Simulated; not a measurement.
# N8Ge4Mg4, PBE: a self-consistent calculation at fixed positions

Program: an electronic-structure code (development build), plane waves with its own PAW datasets. The cell is a known structure type with other elements put in, at an estimated volume. It was generated, and needn't be a real material.

## Input

Lengths are in Å, energies in eV and positions fractional. Keys for the starting density, mixing and convergence are left out.

```yaml
crystal:
  lattice:
    - [5.281009, 0.0, 0.0]
    - [0.0, 6.481715, 0.0]
    - [0.0, 0.0, 4.993682]
  atoms:
    - { symbol: "N", position: [0.04855, 0.09562, 0.3472] }
    - { symbol: "N", position: [0.95145, 0.90438, 0.8472] }
    - { symbol: "N", position: [0.45145, 0.59562, 0.8472] }
    - { symbol: "N", position: [0.54855, 0.40438, 0.3472] }
    - { symbol: "N", position: [0.10859, 0.65527, 0.4102] }
    - { symbol: "N", position: [0.89141, 0.34473, 0.9102] }
    - { symbol: "N", position: [0.39141, 0.15527, 0.9102] }
    - { symbol: "N", position: [0.60859, 0.84473, 0.4102] }
    - { symbol: Ge, position: [0.0693, 0.1249, 0.0] }
    - { symbol: Ge, position: [0.9307, 0.8751, 0.5] }
    - { symbol: Ge, position: [0.4307, 0.6249, 0.5] }
    - { symbol: Ge, position: [0.5693, 0.3751, 0.0] }
    - { symbol: Mg, position: [0.08448, 0.62255, 0.9866] }
    - { symbol: Mg, position: [0.91552, 0.37745, 0.4866] }
    - { symbol: Mg, position: [0.41552, 0.12255, 0.4866] }
    - { symbol: Mg, position: [0.58448, 0.87745, 0.9866] }
kpoints:
  mp_grid: { grid: [4, 3, 4], shift: [0.0, 0.0, 0.0] }
magnetization:
  spin_polarized: false
scf:
  occupations: { method: fermi_dirac }
  lower_state_search: "off"
hamiltonian:
  pseudopotentials: { kind: paw }
  xc: pbe
basis:
  ecutwfc: 420
```

## Result

- Free energy: -27952.7343 eV per cell, -1747.0459 eV per atom (its zero depends on the PAW datasets)
- Energy extrapolated to zero smearing: -27952.7343 eV per cell
- Valence electrons: 136
- k-points at the start of the run: 18
- Spin: not polarised

Electrons near each atom are the smooth valence density's integral over a sphere (radii in Å: N 1.02, Ge 1.40, Mg 1.40). The spheres may overlap, only waves up to 11 Å⁻¹ are summed, and the values aren't ionic charges.

| Atom | Electrons |
|---|---|
| N 1 | 5.33 |
| N 2 | 5.33 |
| N 3 | 5.33 |
| N 4 | 5.33 |
| N 5 | 5.25 |
| N 6 | 5.25 |
| N 7 | 5.25 |
| N 8 | 5.25 |
| Ge 9 | 15.26 |
| Ge 10 | 15.26 |
| Ge 11 | 15.26 |
| Ge 12 | 15.26 |
| Mg 13 | 9.64 |
| Mg 14 | 9.64 |
| Mg 15 | 9.64 |
| Mg 16 | 9.64 |

Long-wave Fourier components of the smooth valence density, as its integral over the cell times exp(-iG·r), in electrons:

| h k l | d, Å | Re | Im |
|---|---|---|---|
| 1 1 0 | 4.094 | 14.4 | 0.00 |
| 1 -1 0 | 4.094 | 14.4 | 0.00 |
| 0 1 1 | 3.956 | -2.21 | -15.0 |
| 0 1 -1 | 3.956 | 2.21 | -15.0 |
| 0 2 0 | 3.241 | 0.82 | 0.00 |
| 1 1 1 | 3.166 | -1.16 | -3.46 |
| 1 1 -1 | 3.166 | 1.16 | -3.46 |
| 1 -1 1 | 3.166 | -1.16 | -3.46 |
| 1 -1 -1 | 3.166 | 1.16 | -3.46 |
| 1 2 0 | 2.762 | -41.0 | 0.00 |
| 1 -2 0 | 2.762 | 41.0 | 0.00 |
| 2 0 0 | 2.640 | 49.2 | 0.00 |
| 0 0 2 | 2.497 | 61.1 | 26.7 |
| 2 1 0 | 2.445 | 3.29 | 0.00 |

This state isn't known to be the ground state.
